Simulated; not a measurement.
# Co3S2Sn2, r2SCAN: a self-consistent calculation at fixed positions

Program: an electronic-structure code (development build), plane waves with its own PAW datasets. The cell is strained, with displaced atoms. It was generated, and needn't be a real material.

## Input

Lengths are in Å, energies in eV and positions fractional. Keys for the starting density, mixing and convergence are left out.

```yaml
crystal:
  lattice:
    - [2.643305, 4.88556, 0.068735]
    - [-2.819474, 4.987272, -0.098364]
    - [0.195206, -3.304913, 4.403207]
  atoms:
    - { symbol: Co, position: [0.034719, 0.949551, 0.476778] }
    - { symbol: Co, position: [0.469599, 0.021412, 0.487871] }
    - { symbol: Co, position: [0.984207, 0.48973, 0.480587] }
    - { symbol: S, position: [0.269665, 0.268528, 0.85469] }
    - { symbol: S, position: [0.681549, 0.734771, 0.148177] }
    - { symbol: Sn, position: [0.515457, 0.518756, 0.544668] }
    - { symbol: Sn, position: [0.00198, 0.006944, 0.991196] }
kpoints:
  mp_grid: { grid: [4, 4, 4], shift: [0.5, 0.0, 0.0] }
magnetization:
  spin_polarized: false
scf:
  occupations: { method: gaussian, width: 0.2053 }
  lower_state_search: "off"
hamiltonian:
  pseudopotentials: { kind: paw }
  xc: r2scan
basis:
  ecutwfc: 500
```

## Result

- Free energy: -29284.2352 eV per cell, -4183.4622 eV per atom (its zero depends on the PAW datasets)
- Energy extrapolated to zero smearing: -29284.1779 eV per cell
- Valence electrons: 91
- k-points at the start of the run: 32
- Spin: not polarised

Electrons near each atom are the smooth valence density's integral over a sphere (radii in Å: Co 1.39, S 1.32, Sn 1.40). The spheres may overlap, only waves up to 11 Å⁻¹ are summed, and the values aren't ionic charges.

| Atom | Electrons |
|---|---|
| Co 1 | 16.87 |
| Co 2 | 17.11 |
| Co 3 | 16.72 |
| S 4 | 5.45 |
| S 5 | 5.59 |
| Sn 6 | 12.20 |
| Sn 7 | 12.22 |

Long-wave Fourier components of the smooth valence density, as its integral over the cell times exp(-iG·r), in electrons:

| h k l | d, Å | Re | Im |
|---|---|---|---|
| 1 1 -1 | 4.627 | 12.6 | -1.18 |
| 1 0 0 | 4.500 | 12.4 | -4.02 |
| 0 1 0 | 4.467 | 13.0 | 2.44 |
| 0 0 1 | 4.387 | -38.3 | -1.62 |
| 0 1 -1 | 4.013 | -0.39 | 0.35 |
| 1 1 0 | 3.939 | -1.26 | -5.33 |
| 1 0 -1 | 3.736 | -0.51 | 6.93 |
| 1 2 -1 | 2.863 | 8.12 | -7.50 |
| 2 1 -1 | 2.772 | 7.63 | 3.03 |
| 1 0 1 | 2.762 | 4.98 | -0.60 |
| 1 1 -2 | 2.743 | 4.89 | 1.60 |
| 1 -1 0 | 2.726 | 5.99 | -9.33 |
| 0 1 1 | 2.653 | 6.09 | -5.20 |
| 1 2 -2 | 2.438 | 13.8 | 1.26 |

This state isn't known to be the ground state.
